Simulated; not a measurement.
# Ag2Ni2Se4, r2SCAN: a self-consistent calculation at fixed positions

Program: an electronic-structure code (development build), plane waves with its own PAW datasets. The cell is a known structure type with other elements put in, at an estimated volume. It was generated, and needn't be a real material.

## Input

Lengths are in Å, energies in eV and positions fractional. Keys for the starting density, mixing and convergence are left out.

```yaml
crystal:
  lattice:
    - [0.0, 5.604216, 0.0]
    - [5.604216, 0.0, 0.0]
    - [2.802108, 2.802108, -5.590662]
  atoms:
    - { symbol: Ag, position: [0.0, 0.0, 0.0] }
    - { symbol: Ag, position: [0.75, 0.25, 0.5] }
    - { symbol: Ni, position: [0.5, 0.5, 0.0] }
    - { symbol: Ni, position: [0.25, 0.75, 0.5] }
    - { symbol: Se, position: [0.375, 0.4107, 0.75] }
    - { symbol: Se, position: [0.5893, 0.125, 0.25] }
    - { symbol: Se, position: [0.875, 0.8393, 0.75] }
    - { symbol: Se, position: [0.1607, 0.625, 0.25] }
kpoints:
  mp_grid: { grid: [4, 4, 3], shift: [0.0, 0.0, 0.0] }
magnetization:
  spin_polarized: false
scf:
  occupations: { method: fermi_dirac, width: 0.0271 }
  lower_state_search: "off"
hamiltonian:
  pseudopotentials: { kind: paw }
  xc: r2scan
basis:
  ecutwfc: 500
```

## Result

- Free energy: -48811.8465 eV per cell, -6101.4808 eV per atom (its zero depends on the PAW datasets)
- Energy extrapolated to zero smearing: -48811.8357 eV per cell
- Valence electrons: 138
- k-points at the start of the run: 17
- Spin: not polarised

Electrons near each atom are the smooth valence density's integral over a sphere (radii in Å: Ag 1.40, Ni 1.38, Se 1.40). The spheres may overlap, only waves up to 11 Å⁻¹ are summed, and the values aren't ionic charges.

| Atom | Electrons |
|---|---|
| Ag 1 | 18.13 |
| Ag 2 | 18.13 |
| Ni 3 | 17.73 |
| Ni 4 | 17.73 |
| Se 5 | 15.14 |
| Se 6 | 15.14 |
| Se 7 | 15.14 |
| Se 8 | 15.14 |

Long-wave Fourier components of the smooth valence density, as its integral over the cell times exp(-iG·r), in electrons:

| h k l | d, Å | Re | Im |
|---|---|---|---|
| 0 1 0 | 5.010 | -4.20 | 4.20 |
| 0 1 1 | 5.010 | -4.20 | -4.20 |
| 1 0 0 | 5.010 | -4.20 | -4.20 |
| 1 0 1 | 5.010 | -4.20 | 4.20 |
| 1 1 0 | 3.233 | 54.6 | 44.3 |
| 1 1 2 | 3.233 | 54.6 | -44.3 |
| 1 -1 1 | 3.233 | 54.6 | 44.3 |
| 1 -1 -1 | 3.233 | 54.6 | -44.3 |
| 0 1 2 | 3.103 | 2.66 | -2.66 |
| 0 1 -1 | 3.103 | 2.66 | 2.66 |
| 1 0 2 | 3.103 | 2.66 | 2.66 |
| 1 0 -1 | 3.103 | 2.66 | -2.66 |
| 0 2 1 | 2.802 | 10.8 | 0.00 |
| 2 0 1 | 2.802 | 10.8 | 0.00 |

This state isn't known to be the ground state.
